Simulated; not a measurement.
# Sr2O6MnV, r2SCAN +U: a self-consistent calculation at fixed positions

Program: an electronic-structure code (development build), plane waves with its own PAW datasets. The cell is a slab in vacuum. It was generated, and needn't be a real material.

## Input

Lengths are in Å, energies in eV and positions fractional. Keys for the starting density, mixing and convergence are left out.

```yaml
crystal:
  lattice:
    - [5.380163, 0.0, 0.0]
    - [-0.05819, -5.699121, 0.0]
    - [0.0, 0.0, 18.96189763]
  atoms:
    - { symbol: Sr, position: [0.378328, 0.862635, 0.55173263] }
    - { symbol: Sr, position: [0.878077, 0.36835, 0.55116312] }
    - { symbol: O, position: [0.126933, 0.624597, 0.45126835] }
    - { symbol: O, position: [0.869968, 0.874797, 0.5509933] }
    - { symbol: O, position: [0.626635, 0.122645, 0.45124773] }
    - { symbol: O, position: [0.387354, 0.370662, 0.54782978] }
    - { symbol: O, position: [0.124761, 0.131599, 0.44826737] }
    - { symbol: O, position: [0.619636, 0.633639, 0.4514036] }
    - { symbol: Mn, position: [0.878875, 0.870183, 0.44840929], spin: 4.5 }
    - { symbol: V, position: [0.369714, 0.370147, 0.44959379], spin: 2.0 }
kpoints:
  mp_grid: { grid: [4, 3, 1], shift: [0.5, 0.0, 0.0] }
magnetization:
  spin_polarized: true
scf:
  occupations: { method: fermi_dirac }
hamiltonian:
  pseudopotentials: { kind: paw }
  xc: r2scan
  hubbard:
    projectors: all-electron-ortho-atomic
    sites:
      - { species: Mn, l: d, u_eff: 1.96 }
      - { species: V, l: d, u_eff: 2.64 }
efield:
  axis: 3
  dipole_correction: true
  amplitude: -0.151
basis:
  ecutwfc: 500
```

## Result

- Free energy: -17345.8008 eV per cell, -1734.5801 eV per atom (its zero depends on the PAW datasets)
- Energy extrapolated to zero smearing: -17345.7496 eV per cell
- Valence electrons: 84
- k-points at the start of the run: 6
- Spin: collinear
- Total spin moment of the cell: about 4.0 μB

Electrons near each atom are the smooth valence density's integral over a sphere (radii in Å: Sr 1.40, O 0.95, Mn 1.40, V 1.40). The spheres may overlap, only waves up to 11 Å⁻¹ are summed, and the values aren't ionic charges. The spin moments are the program's own, from other spheres that don't overlap.

| Atom | Electrons | Spin moment, μB |
|---|---|---|
| Sr 1 | 8.00 | 0.01 |
| Sr 2 | 7.99 | 0.01 |
| O 3 | 5.67 | -0.15 |
| O 4 | 5.61 | -0.11 |
| O 5 | 5.64 | -0.19 |
| O 6 | 5.67 | 0.00 |
| O 7 | 5.68 | -0.12 |
| O 8 | 5.66 | -0.12 |
| Mn 9 | 14.85 | 3.16 |
| V 10 | 12.81 | 0.73 |

Long-wave Fourier components of the smooth valence density, as its integral over the cell times exp(-iG·r), in electrons:

| h k l | d, Å | Re | Im |
|---|---|---|---|
| 0 0 1 | 18.962 | -78.9 | -6.29 |
| 0 0 2 | 9.481 | 64.6 | 11.9 |
| 0 0 3 | 6.321 | -44.0 | -16.2 |
| 0 1 0 | 5.699 | 1.49 | 1.75 |
| 0 1 1 | 5.458 | -0.95 | -2.17 |
| 0 1 -1 | 5.458 | -1.70 | -1.08 |
| 1 0 0 | 5.380 | 1.41 | 1.42 |
| 1 0 1 | 5.176 | -1.19 | -2.09 |
| 1 0 -1 | 5.176 | -1.35 | -0.54 |
| 0 1 2 | 4.885 | 0.14 | 2.29 |
| 0 1 -2 | 4.885 | 1.63 | 0.24 |
| 0 0 4 | 4.740 | 21.0 | 18.6 |
| 1 0 2 | 4.679 | 0.68 | 2.48 |
| 1 0 -2 | 4.679 | 1.04 | -0.40 |

This state isn't known to be the ground state.
